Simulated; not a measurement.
# ZnPtC6N6, r2SCAN: a self-consistent calculation at fixed positions

Program: an electronic-structure code (development build), plane waves with its own PAW datasets. The cell is strained, with displaced atoms. It was generated, and needn't be a real material.

## Input

Lengths are in Å, energies in eV and positions fractional. Keys for the starting density, mixing and convergence are left out.

```yaml
crystal:
  lattice:
    - [-0.00063968, 5.20732761, 5.20472254]
    - [5.20488787, -0.00073102, 5.20481388]
    - [5.20467842, 5.20720949, -0.00052156]
  atoms:
    - { symbol: Zn, position: [0.50803258, 0.50688824, 0.50215394] }
    - { symbol: Pt, position: [0.98530658, 0.98374697, 0.01312731] }
    - { symbol: C, position: [0.1439029, 0.20512043, 0.82569772] }
    - { symbol: C, position: [0.78937008, 0.80052749, 0.19528282] }
    - { symbol: C, position: [0.82399663, 0.18237964, 0.18380525] }
    - { symbol: C, position: [0.19418172, 0.81702355, 0.80947899] }
    - { symbol: C, position: [0.19722852, 0.80684495, 0.186462] }
    - { symbol: C, position: [0.80726957, 0.17075819, 0.81007477] }
    - { symbol: "N", position: [0.30814137, 0.29696603, 0.67832294] }
    - { symbol: "N", position: [0.72784473, 0.68776482, 0.28863573] }
    - { symbol: "N", position: [0.72319541, 0.29399811, 0.29778715] }
    - { symbol: "N", position: [0.32032399, 0.70516981, 0.6891152] }
    - { symbol: "N", position: [0.31726963, 0.68937413, 0.28047961] }
    - { symbol: "N", position: [0.70636366, 0.30388484, 0.68867031] }
kpoints:
  mp_grid: { grid: [3, 3, 3], shift: [0.0, 0.0, 0.0] }
magnetization:
  spin_polarized: false
scf:
  occupations: { method: fermi_dirac, width: 0.0301 }
  lower_state_search: "off"
hamiltonian:
  pseudopotentials: { kind: paw }
  xc: r2scan
basis:
  ecutwfc: 500
```

## Result

- Free energy: -19669.2849 eV per cell, -1404.9489 eV per atom (its zero depends on the PAW datasets)
- Energy extrapolated to zero smearing: -19669.2849 eV per cell
- Valence electrons: 84
- k-points at the start of the run: 14
- Spin: not polarised

Electrons near each atom are the smooth valence density's integral over a sphere (radii in Å: Zn 1.40, Pt 1.40, C 1.06, N 1.02). The spheres may overlap, only waves up to 11 Å⁻¹ are summed, and the values aren't ionic charges.

| Atom | Electrons |
|---|---|
| Zn 1 | 11.63 |
| Pt 2 | 18.08 |
| C 3 | 3.98 |
| C 4 | 5.76 |
| C 5 | 4.69 |
| C 6 | 4.54 |
| C 7 | 4.83 |
| C 8 | 4.64 |
| N 9 | 4.84 |
| N 10 | 6.01 |
| N 11 | 5.28 |
| N 12 | 5.23 |
| N 13 | 5.43 |
| N 14 | 5.32 |

Long-wave Fourier components of the smooth valence density, as its integral over the cell times exp(-iG·r), in electrons:

| h k l | d, Å | Re | Im |
|---|---|---|---|
| 0 1 0 | 6.012 | 3.54 | 2.04 |
| 1 0 0 | 6.011 | 4.61 | 3.32 |
| 0 0 1 | 6.011 | 3.92 | -2.03 |
| 1 1 1 | 6.011 | 4.28 | 3.28 |
| 1 0 1 | 5.208 | 43.6 | -0.92 |
| 0 1 1 | 5.205 | 43.8 | 1.69 |
| 1 1 0 | 5.205 | 43.3 | -0.14 |
| 1 -1 0 | 3.682 | 14.9 | 1.71 |
| 0 1 -1 | 3.682 | 14.7 | 2.01 |
| 2 1 1 | 3.681 | 13.4 | -1.86 |
| 1 1 2 | 3.681 | 14.3 | -0.21 |
| 1 0 -1 | 3.681 | 15.1 | 2.23 |
| 1 2 1 | 3.680 | 13.7 | 2.16 |
| 1 -1 1 | 3.140 | 2.68 | -0.33 |

This state isn't known to be the ground state.
